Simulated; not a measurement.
# Al3B2La2, PBEsol: a self-consistent calculation at fixed positions

Program: an electronic-structure code (development build), plane waves with its own PAW datasets. The cell is a known structure type with other elements put in, at an estimated volume. It was generated, and needn't be a real material.

## Input

Lengths are in Å, energies in eV and positions fractional. Keys for the starting density, mixing and convergence are left out.

```yaml
crystal:
  lattice:
    - [0.0, 3.9437, 0.0]
    - [4.955965, -1.97185, 0.0]
    - [1.209607, 0.0, -6.332575]
  atoms:
    - { symbol: Al, position: [0.3058, 0.6116, 0.8655] }
    - { symbol: Al, position: [0.6942, 0.3884, 0.1345] }
    - { symbol: B, position: [0.0933, 0.1866, 0.3609] }
    - { symbol: B, position: [0.9067, 0.8134, 0.6391] }
    - { symbol: Al, position: [0.0, 0.0, 0.0] }
    - { symbol: La, position: [0.6195, 0.239, 0.6774] }
    - { symbol: La, position: [0.3805, 0.761, 0.3226] }
kpoints:
  mp_grid: { grid: [5, 4, 3], shift: [0.0, 0.0, 0.5] }
magnetization:
  spin_polarized: false
scf:
  occupations: { method: cold, width: 0.0389 }
  lower_state_search: "off"
hamiltonian:
  pseudopotentials: { kind: paw }
  xc: pbesol
basis:
  ecutwfc: 420
```

## Result

- Free energy: -14201.4177 eV per cell, -2028.7740 eV per atom (its zero depends on the PAW datasets)
- Energy extrapolated to zero smearing: -14201.4171 eV per cell
- Valence electrons: 37
- k-points at the start of the run: 31
- Spin: not polarised

Electrons near each atom are the smooth valence density's integral over a sphere (radii in Å: Al 1.40, B 1.15, La 1.40). The spheres may overlap, only waves up to 11 Å⁻¹ are summed, and the values aren't ionic charges.

| Atom | Electrons |
|---|---|
| Al 1 | 2.15 |
| Al 2 | 2.15 |
| B 3 | 2.45 |
| B 4 | 2.45 |
| Al 5 | 2.16 |
| La 6 | 8.41 |
| La 7 | 8.41 |

Long-wave Fourier components of the smooth valence density, as its integral over the cell times exp(-iG·r), in electrons:

| h k l | d, Å | Re | Im |
|---|---|---|---|
| 0 0 1 | 6.333 | -5.85 | 0.00 |
| 0 1 0 | 4.868 | 1.92 | 0.00 |
| 0 1 1 | 4.265 | 5.96 | 0.00 |
| 1 0 0 | 3.655 | -4.62 | 0.00 |
| 1 -1 0 | 3.655 | -4.62 | 0.00 |
| 0 1 -1 | 3.551 | -7.22 | 0.00 |
| 1 0 1 | 3.267 | -4.33 | 0.00 |
| 1 -1 -1 | 3.267 | -4.33 | 0.00 |
| 0 0 2 | 3.166 | -5.46 | 0.00 |
| 1 0 -1 | 3.073 | 6.99 | 0.00 |
| 1 -1 1 | 3.073 | 7.01 | 0.00 |
| 0 1 2 | 2.916 | -4.13 | 0.00 |
| 1 1 0 | 2.506 | 3.45 | 0.00 |
| 1 -2 0 | 2.506 | 3.44 | 0.00 |

This state isn't known to be the ground state.
